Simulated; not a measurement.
# Cs2F6YCd, PBEsol: a self-consistent calculation at fixed positions

Program: an electronic-structure code (development build), plane waves with its own PAW datasets. The cell is a known structure type with other elements put in, at an estimated volume. It was generated, and needn't be a real material.

## Input

Lengths are in Å, energies in eV and positions fractional. Keys for the starting density, mixing and convergence are left out.

```yaml
crystal:
  lattice:
    - [0.0, 4.615159, 4.615159]
    - [4.615159, 0.0, 4.615159]
    - [4.615159, 4.615159, 0.0]
  atoms:
    - { symbol: Cs, position: [0.25, 0.25, 0.25] }
    - { symbol: Cs, position: [0.75, 0.75, 0.75] }
    - { symbol: F, position: [0.78, 0.22, 0.22] }
    - { symbol: F, position: [0.22, 0.78, 0.22] }
    - { symbol: F, position: [0.22, 0.78, 0.78] }
    - { symbol: F, position: [0.78, 0.22, 0.78] }
    - { symbol: F, position: [0.22, 0.22, 0.78] }
    - { symbol: F, position: [0.78, 0.78, 0.22] }
    - { symbol: "Y", position: [0.0, 0.0, 0.0] }
    - { symbol: Cd, position: [0.5, 0.5, 0.5] }
kpoints:
  mp_grid: { grid: [4, 4, 4], shift: [0.0, 0.0, 0.0] }
magnetization:
  spin_polarized: false
scf:
  occupations: { method: fermi_dirac, width: 0.0369 }
  lower_state_search: "off"
hamiltonian:
  pseudopotentials: { kind: paw }
  xc: pbesol
basis:
  ecutwfc: 420
```

## Result

- Free energy: -27965.2114 eV per cell, -2796.5211 eV per atom (its zero depends on the PAW datasets)
- Energy extrapolated to zero smearing: -27965.1958 eV per cell
- Valence electrons: 91
- k-points at the start of the run: 8
- Spin: not polarised

Electrons near each atom are the smooth valence density's integral over a sphere (radii in Å: Cs 1.40, F 0.96, Y 1.40, Cd 1.40). The spheres may overlap, only waves up to 11 Å⁻¹ are summed, and the values aren't ionic charges.

| Atom | Electrons |
|---|---|
| Cs 1 | 6.68 |
| Cs 2 | 6.68 |
| F 3 | 6.72 |
| F 4 | 6.72 |
| F 5 | 6.72 |
| F 6 | 6.72 |
| F 7 | 6.72 |
| F 8 | 6.72 |
| Y 9 | 9.78 |
| Cd 10 | 18.49 |

Long-wave Fourier components of the smooth valence density, as its integral over the cell times exp(-iG·r), in electrons:

| h k l | d, Å | Re | Im |
|---|---|---|---|
| 1 1 1 | 5.329 | -1.62 | 0.00 |
| 0 0 1 | 5.329 | -1.62 | 0.00 |
| 0 1 0 | 5.329 | -1.62 | 0.00 |
| 1 0 0 | 5.329 | -1.62 | 0.00 |
| 0 1 1 | 4.615 | 27.1 | 0.00 |
| 1 0 1 | 4.615 | 27.1 | 0.00 |
| 1 1 0 | 4.615 | 27.1 | 0.00 |
| 1 2 1 | 3.263 | 17.1 | 0.00 |
| 2 1 1 | 3.263 | 17.1 | 0.00 |
| 0 1 -1 | 3.263 | 17.1 | 0.00 |
| 1 0 -1 | 3.263 | 17.1 | 0.00 |
| 1 1 2 | 3.263 | 17.1 | 0.00 |
| 1 -1 0 | 3.263 | 17.1 | 0.00 |
| 1 1 -1 | 2.783 | -9.59 | 0.00 |

This state isn't known to be the ground state.
